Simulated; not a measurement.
# Ba3Bi3Na3, PBE: a self-consistent calculation at fixed positions

Program: an electronic-structure code (development build), plane waves with its own PAW datasets. The cell matches entry 1535327 of the Crystallography Open Database, at 0.996 times its volume per atom.

## Input

Lengths are in Å, energies in eV and positions fractional. Keys for the starting density, mixing and convergence are left out.

```yaml
crystal:
  lattice:
    - [4.289297, 7.429276, 0.0]
    - [-4.289297, 7.429276, 0.0]
    - [0.0, 0.0, 5.083648]
  atoms:
    - { symbol: Ba, position: [0.4195, 0.5805, 0.0] }
    - { symbol: Ba, position: [0.5805, 0.0, 0.0] }
    - { symbol: Ba, position: [0.0, 0.4195, 0.0] }
    - { symbol: Bi, position: [0.0, 0.0, 0.0] }
    - { symbol: Na, position: [0.241, 0.0, 0.5] }
    - { symbol: Na, position: [0.0, 0.759, 0.5] }
    - { symbol: Na, position: [0.759, 0.241, 0.5] }
    - { symbol: Bi, position: [0.6667, 0.6666, 0.5] }
    - { symbol: Bi, position: [0.3333, 0.3334, 0.5] }
kpoints:
  mp_grid: { grid: [3, 3, 4], shift: [0.0, 0.0, 0.0] }
magnetization:
  spin_polarized: false
scf:
  occupations: { method: fermi_dirac }
  lower_state_search: "off"
hamiltonian:
  pseudopotentials: { kind: paw }
  xc: pbe
basis:
  ecutwfc: 420
```

## Result

- Free energy: -59504.5595 eV per cell, -6611.6177 eV per atom (its zero depends on the PAW datasets)
- Energy extrapolated to zero smearing: -59504.5553 eV per cell
- Valence electrons: 102
- k-points at the start of the run: 12
- Spin: not polarised

Electrons near each atom are the smooth valence density's integral over a sphere (radii in Å: Ba 1.40, Bi 1.40, Na 1.40). The spheres may overlap, only waves up to 11 Å⁻¹ are summed, and the values aren't ionic charges.

| Atom | Electrons |
|---|---|
| Ba 1 | 7.36 |
| Ba 2 | 7.36 |
| Ba 3 | 7.36 |
| Bi 4 | 12.95 |
| Na 5 | 8.28 |
| Na 6 | 8.28 |
| Na 7 | 8.28 |
| Bi 8 | 12.98 |
| Bi 9 | 12.98 |

Long-wave Fourier components of the smooth valence density, as its integral over the cell times exp(-iG·r), in electrons:

| h k l | d, Å | Re | Im |
|---|---|---|---|
| 0 1 0 | 7.429 | 3.23 | 0.00 |
| 1 0 0 | 7.429 | 3.25 | 0.00 |
| 1 1 0 | 7.429 | 3.25 | 0.00 |
| 0 0 1 | 5.084 | -16.0 | 0.00 |
| 1 -1 0 | 4.289 | 19.2 | -3.99 |
| 1 2 0 | 4.289 | 19.2 | -3.99 |
| 2 1 0 | 4.289 | 19.2 | 3.99 |
| 0 1 1 | 4.196 | 9.00 | 0.00 |
| 0 1 -1 | 4.196 | 9.00 | 0.00 |
| 1 0 1 | 4.196 | 8.99 | 0.00 |
| 1 0 -1 | 4.196 | 8.99 | 0.00 |
| 1 1 1 | 4.196 | 8.99 | 0.00 |
| 1 1 -1 | 4.196 | 8.99 | 0.00 |
| 0 2 0 | 3.715 | 2.67 | 0.00 |

This state isn't known to be the ground state.
